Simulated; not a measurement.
# Ni8Se8As8, revPBE: a self-consistent calculation at fixed positions

Program: an electronic-structure code (development build), plane waves with its own PAW datasets. The cell is a crystal's, with a point defect. It was generated, and needn't be a real material.

## Input

Lengths are in Å, energies in eV and positions fractional. Keys for the starting density, mixing and convergence are left out.

```yaml
crystal:
  lattice:
    - [5.861959, 0.309658, -5.627792]
    - [0.152649, 5.624639, -0.15701]
    - [5.926048, -0.004361, 5.69188]
  atoms:
    - { symbol: Ni, position: [0.007292, 0.007183, 0.999781] }
    - { symbol: Ni, position: [0.513275, 0.020751, 0.490137] }
    - { symbol: Se, position: [0.480975, 0.998283, 0.025178] }
    - { symbol: Ni, position: [0.011479, 0.986509, 0.495012] }
    - { symbol: Ni, position: [0.241982, 0.503798, 0.257992] }
    - { symbol: Ni, position: [0.7496, 0.528117, 0.736549] }
    - { symbol: Ni, position: [0.289887, 0.503909, 0.757866] }
    - { symbol: Ni, position: [0.772785, 0.516893, 0.2927] }
    - { symbol: As, position: [0.010007, 0.619143, 0.624122] }
    - { symbol: As, position: [0.491275, 0.624327, 0.105641] }
    - { symbol: As, position: [0.380196, 0.377526, 0.485069] }
    - { symbol: As, position: [0.847882, 0.328577, 0.034271] }
    - { symbol: As, position: [0.382205, 0.890579, 0.717046] }
    - { symbol: As, position: [0.901189, 0.856271, 0.259403] }
    - { symbol: As, position: [0.220193, 0.109097, 0.116951] }
    - { symbol: As, position: [0.759491, 0.158666, 0.627516] }
    - { symbol: Se, position: [0.016851, 0.402145, 0.398902] }
    - { symbol: Ni, position: [0.521954, 0.360281, 0.864068] }
    - { symbol: Se, position: [0.120382, 0.62266, 0.031676] }
    - { symbol: Se, position: [0.598205, 0.602135, 0.517562] }
    - { symbol: Se, position: [0.177209, 0.093005, 0.754699] }
    - { symbol: Se, position: [0.624355, 0.114985, 0.215663] }
    - { symbol: Se, position: [0.263617, 0.871876, 0.371667] }
    - { symbol: Se, position: [0.728665, 0.854001, 0.869866] }
kpoints:
  mp_grid: { grid: [3, 3, 3], shift: [0.5, 0.0, 0.5] }
magnetization:
  spin_polarized: false
scf:
  occupations: { method: fermi_dirac, width: 0.0651 }
  lower_state_search: "off"
hamiltonian:
  pseudopotentials: { kind: paw }
  xc: revpbe
basis:
  ecutwfc: 420
```

## Result

- Free energy: -129407.3298 eV per cell, -5391.9721 eV per atom (its zero depends on the PAW datasets)
- Energy extrapolated to zero smearing: -129407.2396 eV per cell
- Valence electrons: 392
- k-points at the start of the run: 14
- Spin: not polarised

Electrons near each atom are the smooth valence density's integral over a sphere (radii in Å: Ni 1.38, Se 1.40, As 1.40). The spheres may overlap, only waves up to 11 Å⁻¹ are summed, and the values aren't ionic charges.

| Atom | Electrons |
|---|---|
| Ni 1 | 18.33 |
| Ni 2 | 18.12 |
| Se 3 | 15.91 |
| Ni 4 | 18.05 |
| Ni 5 | 18.34 |
| Ni 6 | 18.34 |
| Ni 7 | 17.81 |
| Ni 8 | 18.02 |
| As 9 | 14.33 |
| As 10 | 14.22 |
| As 11 | 14.43 |
| As 12 | 14.13 |
| As 13 | 14.85 |
| As 14 | 14.16 |
| As 15 | 14.48 |
| As 16 | 14.09 |
| Se 17 | 15.49 |
| Ni 18 | 17.67 |
| Se 19 | 15.23 |
| Se 20 | 15.44 |
| Se 21 | 15.64 |
| Se 22 | 15.42 |
| Se 23 | 15.27 |
| Se 24 | 15.30 |

Long-wave Fourier components of the smooth valence density, as its integral over the cell times exp(-iG·r), in electrons:

| h k l | d, Å | Re | Im |
|---|---|---|---|
| 0 0 1 | 8.210 | -8.11 | -2.79 |
| 1 0 0 | 8.101 | -7.05 | -6.65 |
| 1 0 1 | 5.887 | -6.21 | -17.7 |
| 1 0 -1 | 5.653 | 3.78 | 17.6 |
| 0 1 0 | 5.612 | -4.23 | 2.64 |
| 1 1 0 | 4.789 | 8.94 | -0.65 |
| 0 1 -1 | 4.641 | 7.67 | -2.19 |
| 0 1 1 | 4.626 | 13.3 | -7.14 |
| 1 -1 0 | 4.456 | 0.69 | -16.2 |
| 1 1 1 | 4.175 | 15.9 | 9.28 |
| 0 0 2 | 4.105 | 2.86 | -5.23 |
| 1 1 -1 | 4.099 | 1.43 | -1.57 |
| 2 0 0 | 4.051 | 1.24 | -5.81 |
| 1 -1 1 | 3.958 | 14.1 | 23.7 |

This state isn't known to be the ground state.
